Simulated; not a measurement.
# CCo2, LDA: a self-consistent calculation at fixed positions

Program: an electronic-structure code (development build), plane waves with its own PAW datasets. The cell is a known structure type with other elements put in, at an estimated volume. It was generated, and needn't be a real material.

## Input

Lengths are in Å, energies in eV and positions fractional. Keys for the starting density, mixing and convergence are left out.

```yaml
crystal:
  lattice:
    - [0.0, 2.41722656, 2.41722656]
    - [2.41722656, 0.0, 2.41722656]
    - [2.41722656, 2.41722656, 0.0]
  atoms:
    - { symbol: C, position: [0.0, 0.0, 0.0] }
    - { symbol: Co, position: [0.25, 0.25, 0.25], spin: 3, spin_axis: [1.0, 0.0, 0.0] }
    - { symbol: Co, position: [0.75, 0.75, 0.75], spin: 3, spin_axis: [1.0, 0.0, 0.0] }
kpoints:
  mp_grid: { grid: [6, 6, 6], shift: [0.0, 0.0, 0.0] }
magnetization:
  noncollinear: true
  spin_orbit: false
  spin_spiral: { q: [0.0, 0.0, 0.0] }
scf:
  occupations: { method: cold, width: 0.0996 }
hamiltonian:
  pseudopotentials: { kind: paw }
  xc: lda
basis:
  ecutwfc: 420
```

## Result

- Free energy: -10367.7240 eV per cell, -3455.9080 eV per atom (its zero depends on the PAW datasets)
- Energy extrapolated to zero smearing: -10367.7253 eV per cell
- Valence electrons: 38
- k-points at the start of the run: 16
- Spin: spinor wavefunctions

Electrons near each atom are the smooth valence density's integral over a sphere (radii in Å: C 1.06, Co 1.39). The spheres may overlap, only waves up to 11 Å⁻¹ are summed, and the values aren't ionic charges. The spin moments are the program's own, under a smooth weight round each atom that overlaps its neighbours', so an atom can show some of a neighbour's spin and they needn't add up to the total. Each is in the spiral's frame at its atom.

| Atom | Electrons | Spin moment (x, y, z), μB |
|---|---|---|
| C 1 | 3.87 | 0.02, 0.00, 0.00 |
| Co 2 | 17.28 | 0.20, 0.00, 0.00 |
| Co 3 | 17.28 | 0.20, 0.00, 0.00 |

Long-wave Fourier components of the smooth valence density, as its integral over the cell times exp(-iG·r), in electrons:

| h k l | d, Å | Re | Im |
|---|---|---|---|
| 0 0 1 | 2.791 | 2.09 | 0.00 |
| 0 1 0 | 2.791 | 2.09 | 0.00 |
| 1 0 0 | 2.791 | 2.09 | 0.00 |
| 1 1 1 | 2.791 | 2.09 | 0.00 |
| 0 1 1 | 2.417 | -20.4 | 0.00 |
| 1 0 1 | 2.417 | -20.4 | 0.00 |
| 1 1 0 | 2.417 | -20.4 | 0.00 |
| 0 1 -1 | 1.709 | 17.1 | 0.00 |
| 1 0 -1 | 1.709 | 17.1 | 0.00 |
| 1 1 2 | 1.709 | 17.1 | 0.00 |
| 1 2 1 | 1.709 | 17.1 | 0.00 |
| 1 -1 0 | 1.709 | 17.1 | 0.00 |
| 2 1 1 | 1.709 | 17.1 | 0.00 |
| 0 1 2 | 1.458 | 0.32 | 0.00 |

This state isn't known to be the ground state.
